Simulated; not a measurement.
# Mn2F4, PBE0: a self-consistent calculation at fixed positions

Program: an electronic-structure code (development build), plane waves with its own PAW datasets. The cell is a known structure type with other elements put in, at an estimated volume. It was generated, and needn't be a real material.

## Input

Lengths are in Å, energies in eV and positions fractional. Keys for the starting density, mixing and convergence are left out.

```yaml
crystal:
  lattice:
    - [4.8419, 0.0, 0.0]
    - [0.0, 4.8419, 0.0]
    - [0.0, 0.0, 3.310976]
  atoms:
    - { symbol: Mn, position: [0.0, 0.0, 0.0], spin: -4.5 }
    - { symbol: Mn, position: [0.5, 0.5, 0.5], spin: 4.5 }
    - { symbol: F, position: [0.31, 0.31, 0.0], spin: 0.0 }
    - { symbol: F, position: [0.19, 0.81, 0.5], spin: 0.0 }
    - { symbol: F, position: [0.69, 0.69, 0.0], spin: 0.0 }
    - { symbol: F, position: [0.81, 0.19, 0.5], spin: 0.0 }
kpoints:
  mp_grid: { grid: [2, 2, 3], shift: [0, 0, 0] }
magnetization:
  spin_polarized: true
scf:
  occupations: { method: fermi_dirac }
hamiltonian:
  pseudopotentials: { kind: paw }
  xc: pbe0
basis:
  ecutwfc: 420
```

## Result

The hybrid ran on the mesh above. Its free energy and density were then corrected to a 4×4×5 mesh, by adding the change that a PBE run showed between the two meshes.

- Free energy: -11035.4162 eV per cell, -1839.2360 eV per atom (its zero depends on the PAW datasets)
- Valence electrons: 58
- k-points at the start of the run: 6
- Spin: collinear
- Total spin moment of the cell: about 0.0 μB

Electrons near each atom are the smooth valence density's integral over a sphere (radii in Å: Mn 1.40, F 0.96). The spheres may overlap, only waves up to 11 Å⁻¹ are summed, and the values aren't ionic charges. The spin moments are the program's own, from other spheres that don't overlap.

| Atom | Electrons | Spin moment, μB |
|---|---|---|
| Mn 1 | 14.11 | -4.26 |
| Mn 2 | 14.11 | 4.26 |
| F 3 | 6.78 | 0.03 |
| F 4 | 6.78 | -0.03 |
| F 5 | 6.78 | 0.03 |
| F 6 | 6.78 | -0.03 |

Long-wave Fourier components of the smooth valence density, as its integral over the cell times exp(-iG·r), in electrons:

| h k l | d, Å | Re | Im |
|---|---|---|---|
| 1 1 0 | 3.424 | 25.2 | 0.00 |
| 1 -1 0 | 3.424 | 25.2 | 0.00 |
| 0 1 1 | 2.733 | 11.8 | 0.00 |
| 0 1 -1 | 2.733 | 11.8 | 0.00 |
| 1 0 1 | 2.733 | 11.8 | 0.00 |
| 1 0 -1 | 2.733 | 11.8 | 0.00 |
| 0 2 0 | 2.421 | 4.08 | 0.00 |
| 2 0 0 | 2.421 | 4.08 | 0.00 |
| 1 1 1 | 2.380 | -16.4 | 0.00 |
| 1 1 -1 | 2.380 | -16.4 | 0.00 |
| 1 -1 1 | 2.380 | 16.4 | 0.00 |
| 1 -1 -1 | 2.380 | 16.4 | 0.00 |
| 1 2 0 | 2.165 | 11.1 | 0.00 |
| 1 -2 0 | 2.165 | -11.1 | 0.00 |

This state isn't known to be the ground state.
